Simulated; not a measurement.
# Tl4Gd8, PBE +U: a self-consistent calculation at fixed positions

Program: an electronic-structure code (development build), plane waves with its own PAW datasets. The cell matches entry 1522647 of the Crystallography Open Database, at 0.961 times its volume per atom.

## Input

Lengths are in Å, energies in eV and positions fractional. Keys for the starting density, mixing and convergence are left out.

```yaml
crystal:
  lattice:
    - [5.32702202, 0.0, 0.0]
    - [-5.32702202, 9.22667051, 0.0]
    - [0.0, 0.0, 6.64521083]
  atoms:
    - { symbol: Tl, position: [0.3333, 0.33335, 0.25] }
    - { symbol: Tl, position: [0.3333, 0.83335, 0.25] }
    - { symbol: Tl, position: [0.6666, 0.16665, 0.75] }
    - { symbol: Tl, position: [0.6666, 0.66665, 0.75] }
    - { symbol: Gd, position: [0.3333, 0.33335, 0.75], spin: 7.0 }
    - { symbol: Gd, position: [0.3333, 0.83335, 0.75], spin: 7.0 }
    - { symbol: Gd, position: [0.6666, 0.16665, 0.25], spin: 7.0 }
    - { symbol: Gd, position: [0.6666, 0.66665, 0.25], spin: 7.0 }
    - { symbol: Gd, position: [0.0, 0.0, 0.0], spin: 7.0 }
    - { symbol: Gd, position: [0.0, 0.5, 0.0], spin: 7.0 }
    - { symbol: Gd, position: [0.0, 0.0, 0.5], spin: 7.0 }
    - { symbol: Gd, position: [0.0, 0.5, 0.5], spin: 7.0 }
kpoints:
  mp_grid: { grid: [4, 2, 3], shift: [0.0, 0.5, 0.5] }
magnetization:
  spin_polarized: true
scf:
  occupations: { method: fermi_dirac }
hamiltonian:
  pseudopotentials: { kind: paw }
  xc: pbe
  hubbard:
    projectors: all-electron-ortho-atomic
    sites: [{ species: Gd, l: f, u_eff: 7.31 }]
basis:
  ecutwfc: 420
```

## Result

- Free energy: -120436.6600 eV per cell, -10036.3883 eV per atom (its zero depends on the PAW datasets)
- Energy extrapolated to zero smearing: -120436.4793 eV per cell
- Valence electrons: 196
- k-points at the start of the run: 8
- Spin: collinear
- Total spin moment of the cell: about 61.2 μB

Electrons near each atom are the smooth valence density's integral over a sphere (radii in Å: Tl 1.40, Gd 1.40). The spheres may overlap, only waves up to 11 Å⁻¹ are summed, and the values aren't ionic charges. The spin moments are the program's own, from other spheres that don't overlap.

| Atom | Electrons | Spin moment, μB |
|---|---|---|
| Tl 1 | 11.48 | -0.04 |
| Tl 2 | 11.48 | -0.04 |
| Tl 3 | 11.48 | -0.04 |
| Tl 4 | 11.48 | -0.04 |
| Gd 5 | 15.76 | 7.26 |
| Gd 6 | 15.76 | 7.26 |
| Gd 7 | 15.76 | 7.26 |
| Gd 8 | 15.76 | 7.26 |
| Gd 9 | 15.76 | 7.47 |
| Gd 10 | 15.76 | 7.47 |
| Gd 11 | 15.76 | 7.47 |
| Gd 12 | 15.76 | 7.47 |

Long-wave Fourier components of the smooth valence density, as its integral over the cell times exp(-iG·r), in electrons:

| h k l | d, Å | Re | Im |
|---|---|---|---|
| 1 0 0 | 4.613 | 7.95 | -0.01 |
| 1 -2 0 | 4.613 | 7.95 | -0.01 |
| 0 2 0 | 4.613 | 7.97 | 0.00 |
| 1 0 1 | 3.790 | 12.9 | 0.00 |
| 1 0 -1 | 3.790 | -12.9 | 0.00 |
| 1 -2 1 | 3.790 | -12.9 | 0.00 |
| 1 -2 -1 | 3.790 | 12.9 | 0.00 |
| 0 2 1 | 3.790 | -12.9 | 0.00 |
| 0 2 -1 | 3.790 | 12.9 | 0.00 |
| 0 0 2 | 3.323 | -30.9 | 0.00 |
| 1 0 2 | 2.696 | 68.3 | 0.01 |
| 1 0 -2 | 2.696 | 68.3 | 0.01 |
| 1 -2 2 | 2.696 | 68.3 | 0.01 |
| 1 -2 -2 | 2.696 | 68.3 | 0.01 |

This state isn't known to be the ground state.
